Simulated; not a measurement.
# CuGaS2, PBE +U with spin-orbit coupling: a self-consistent calculation at fixed positions

Program: an electronic-structure code (development build), plane waves with its own PAW datasets. The cell is a known structure type with other elements put in, at an estimated volume. It was generated, and needn't be a real material.

## Input

Lengths are in Å, energies in eV and positions fractional. Keys for the starting density, mixing and convergence are left out.

```yaml
crystal:
  lattice:
    - [3.498221, 0.0, 0.0]
    - [-1.74911, 3.029549, 0.0]
    - [0.0, 0.0, 6.836523]
  atoms:
    - { symbol: Cu, position: [0.3333, 0.6667, 0.545], spin: 1, spin_axis: [0.0, 0.0, 1.0] }
    - { symbol: Ga, position: [0.0, 0.0, 0.0] }
    - { symbol: S, position: [0.3333, 0.6667, 0.186] }
    - { symbol: S, position: [0.6667, 0.3333, 0.814] }
kpoints:
  mp_grid: { grid: [6, 6, 3], shift: [0.0, 0.0, 0.0] }
magnetization:
  noncollinear: true
  spin_orbit: true
scf:
  occupations: { method: fermi_dirac }
hamiltonian:
  pseudopotentials: { kind: paw_fr }
  xc: pbe
  hubbard:
    projectors: all-electron-ortho-atomic
    sites: [{ species: Cu, l: d, u_eff: 6.08 }]
basis:
  ecutwfc: 420
```

## Result

- Free energy: -12213.1998 eV per cell, -3053.2999 eV per atom (its zero depends on the PAW datasets)
- Energy extrapolated to zero smearing: -12213.1993 eV per cell
- Valence electrons: 44
- k-points at the start of the run: 57
- Spin: spinor wavefunctions, with every site's spin moment under 0.01 μB

Electrons near each atom are the smooth valence density's integral over a sphere (radii in Å: Cu 1.40, Ga 1.40, S 1.32). The spheres may overlap, only waves up to 11 Å⁻¹ are summed, and the values aren't ionic charges.

| Atom | Electrons |
|---|---|
| Cu 1 | 18.11 |
| Ga 2 | 12.35 |
| S 3 | 5.46 |
| S 4 | 5.42 |

Eigenvalues of the Hubbard occupation matrices (spin and orbital together):

- Cu 1 3d: 0.99 0.99 0.99 0.99 0.99 0.99 1.00 1.00 1.00 1.00

Long-wave Fourier components of the smooth valence density, as the integral over the cell of the density times exp(-iG·r), in electrons:

| h k l | d, Å | Re | Im |
|---|---|---|---|
| 0 0 1 | 6.837 | -1.30 | 4.95 |
| 0 0 2 | 3.418 | 18.2 | -8.24 |
| 1 0 0 | 3.030 | -0.93 | -12.7 |
| 0 1 0 | 3.030 | -0.93 | 12.7 |
| 1 -1 0 | 3.030 | -0.94 | 12.7 |
| 0 1 1 | 2.770 | 14.7 | -13.7 |
| 0 1 -1 | 2.770 | 14.3 | -9.73 |
| 1 0 1 | 2.770 | 14.3 | 9.73 |
| 1 0 -1 | 2.770 | 14.7 | 13.7 |
| 1 -1 1 | 2.770 | 14.7 | -13.7 |
| 1 -1 -1 | 2.770 | 14.3 | -9.72 |
| 0 0 3 | 2.279 | -3.28 | 9.39 |
| 1 0 2 | 2.267 | -4.36 | -5.84 |
| 1 0 -2 | 2.267 | 10.7 | -12.6 |

This state isn't known to be the ground state.
